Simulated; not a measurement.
# Fe2Al4O8, PBE: a self-consistent calculation at fixed positions

Program: an electronic-structure code (development build), plane waves with its own PAW datasets. The cell is strained, with displaced atoms. It was generated, and needn't be a real material.

## Input

Lengths are in Å, energies in eV and positions fractional. Keys for the starting density, mixing and convergence are left out.

```yaml
crystal:
  lattice:
    - [0.013283, 4.106994, 4.053983]
    - [4.1774, 0.018392, 4.048873]
    - [4.202428, 4.126912, -0.006635]
  atoms:
    - { symbol: Fe, position: [0.137283, 0.088626, 0.13113] }
    - { symbol: Fe, position: [0.893154, 0.86717, 0.889602] }
    - { symbol: Al, position: [0.500573, 0.474128, 0.506333] }
    - { symbol: Al, position: [0.987198, 0.517537, 0.512062] }
    - { symbol: Al, position: [0.472049, 0.523745, 0.003313] }
    - { symbol: Al, position: [0.519403, 0.97001, 0.493221] }
    - { symbol: O, position: [0.278791, 0.263805, 0.249085] }
    - { symbol: O, position: [0.271179, 0.77022, 0.684842] }
    - { symbol: O, position: [0.285193, 0.263213, 0.67631] }
    - { symbol: O, position: [0.747942, 0.277899, 0.730597] }
    - { symbol: O, position: [0.708805, 0.284462, 0.263169] }
    - { symbol: O, position: [0.772438, 0.717685, 0.714243] }
    - { symbol: O, position: [0.281803, 0.736073, 0.263856] }
    - { symbol: O, position: [0.740655, 0.740044, 0.277167] }
kpoints:
  mp_grid: { grid: [4, 4, 4], shift: [0.5, 0.0, 0.5] }
magnetization:
  spin_polarized: false
scf:
  occupations: { method: fermi_dirac }
  lower_state_search: "off"
hamiltonian:
  pseudopotentials: { kind: paw }
  xc: pbe
basis:
  ecutwfc: 420
```

## Result

- Free energy: -15657.2952 eV per cell, -1118.3782 eV per atom (its zero depends on the PAW datasets)
- Energy extrapolated to zero smearing: -15657.0542 eV per cell
- Valence electrons: 92
- k-points at the start of the run: 32
- Spin: not polarised

Electrons near each atom are the smooth valence density's integral over a sphere (radii in Å: Fe 1.40, Al 1.40, O 0.95). The spheres may overlap, only waves up to 11 Å⁻¹ are summed, and the values aren't ionic charges.

| Atom | Electrons |
|---|---|
| Fe 1 | 16.22 |
| Fe 2 | 16.20 |
| Al 3 | 4.06 |
| Al 4 | 3.78 |
| Al 5 | 2.92 |
| Al 6 | 3.54 |
| O 7 | 5.75 |
| O 8 | 5.82 |
| O 9 | 5.84 |
| O 10 | 5.76 |
| O 11 | 5.78 |
| O 12 | 5.86 |
| O 13 | 5.90 |
| O 14 | 5.84 |

Long-wave Fourier components of the smooth valence density, as its integral over the cell times exp(-iG·r), in electrons:

| h k l | d, Å | Re | Im |
|---|---|---|---|
| 0 0 1 | 4.770 | 8.65 | -2.31 |
| 1 1 1 | 4.760 | -11.5 | 0.36 |
| 1 0 0 | 4.740 | 11.8 | -1.63 |
| 0 1 0 | 4.732 | 13.7 | 3.17 |
| 0 1 1 | 4.183 | 3.63 | -0.48 |
| 1 0 1 | 4.108 | 1.13 | 3.77 |
| 1 1 0 | 4.055 | 2.97 | -0.27 |
| 1 1 2 | 2.945 | -22.8 | 3.79 |
| 1 -1 0 | 2.917 | 22.3 | -9.31 |
| 1 0 -1 | 2.916 | 24.0 | -1.74 |
| 1 2 1 | 2.907 | -22.4 | -2.34 |
| 0 1 -1 | 2.886 | 22.3 | 2.98 |
| 2 1 1 | 2.885 | -21.9 | 4.43 |
| 0 1 2 | 2.519 | -10.4 | 0.33 |

This state isn't known to be the ground state.
